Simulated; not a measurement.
# Lu3S8Mg2, a composed functional: a self-consistent calculation at fixed positions

Program: an electronic-structure code (development build), plane waves with its own PAW datasets. The cell is a crystal's, with a point defect. It was generated, and needn't be a real material.

## Input

Lengths are in Å, energies in eV and positions fractional. Keys for the starting density, mixing and convergence are left out.

```yaml
crystal:
  lattice:
    - [-0.157633, 5.320183, 5.651508]
    - [5.410953, -0.086743, 5.580618]
    - [5.283778, 5.122119, 0.040431]
  atoms:
    - { symbol: Lu, position: [0.609209, 0.630023, 0.657805] }
    - { symbol: Lu, position: [0.128404, 0.629487, 0.610508] }
    - { symbol: Lu, position: [0.626086, 0.633416, 0.112647] }
    - { symbol: S, position: [0.331795, 0.400659, 0.36847] }
    - { symbol: S, position: [0.399018, 0.892016, 0.83453] }
    - { symbol: S, position: [0.377207, 0.354268, 0.932662] }
    - { symbol: S, position: [0.870021, 0.343744, 0.892355] }
    - { symbol: S, position: [0.883925, 0.406325, 0.38147] }
    - { symbol: S, position: [0.872429, 0.876681, 0.912489] }
    - { symbol: S, position: [0.410406, 0.863937, 0.385832] }
    - { symbol: S, position: [0.880678, 0.898048, 0.36763] }
    - { symbol: Mg, position: [0.991103, 0.002587, 0.987821] }
    - { symbol: Mg, position: [0.239384, 0.272274, 0.245793] }
kpoints:
  mp_grid: { grid: [3, 3, 3], shift: [0.0, 0.0, 0.5] }
magnetization:
  spin_polarized: false
scf:
  occupations: { method: fermi_dirac, width: 0.0585 }
  lower_state_search: "off"
hamiltonian:
  pseudopotentials: { kind: paw }
  xc: { exchange: { pbe: 0.86, b88: 0.14 }, correlation: pbesol }
total_charge: -1
basis:
  ecutwfc: 420
```

## Result

- Free energy: -55354.5938 eV per cell, -4258.0457 eV per atom (its zero depends on the PAW datasets)
- Energy extrapolated to zero smearing: -55354.5207 eV per cell
- Valence electrons: 144
- k-points at the start of the run: 14
- Spin: not polarised

Electrons near each atom are the smooth valence density's integral over a sphere (radii in Å: Lu 1.40, S 1.32, Mg 1.40). The spheres may overlap, only waves up to 11 Å⁻¹ are summed, and the values aren't ionic charges.

| Atom | Electrons |
|---|---|
| Lu 1 | 23.04 |
| Lu 2 | 22.79 |
| Lu 3 | 22.79 |
| S 4 | 5.43 |
| S 5 | 5.43 |
| S 6 | 5.46 |
| S 7 | 5.49 |
| S 8 | 5.33 |
| S 9 | 5.42 |
| S 10 | 5.46 |
| S 11 | 5.32 |
| Mg 12 | 9.79 |
| Mg 13 | 10.00 |

Long-wave Fourier components of the smooth valence density, as its integral over the cell times exp(-iG·r), in electrons:

| h k l | d, Å | Re | Im |
|---|---|---|---|
| 1 0 0 | 6.431 | -8.17 | 6.11 |
| 0 1 0 | 6.321 | -37.3 | 39.8 |
| 1 1 1 | 6.178 | 0.82 | -5.41 |
| 0 0 1 | 6.115 | -2.21 | 8.25 |
| 1 1 0 | 5.595 | -1.08 | -20.3 |
| 0 1 1 | 5.420 | -3.22 | -19.6 |
| 1 0 1 | 5.258 | -5.74 | 21.4 |
| 1 0 -1 | 3.902 | -4.24 | 12.2 |
| 1 2 1 | 3.884 | 34.6 | -1.11 |
| 1 -1 0 | 3.879 | 34.4 | 8.49 |
| 2 1 1 | 3.871 | -3.85 | 0.55 |
| 0 1 -1 | 3.793 | 34.5 | -3.01 |
| 1 1 2 | 3.678 | -2.14 | 10.6 |
| 2 1 0 | 3.386 | 49.0 | 50.3 |

This state isn't known to be the ground state.
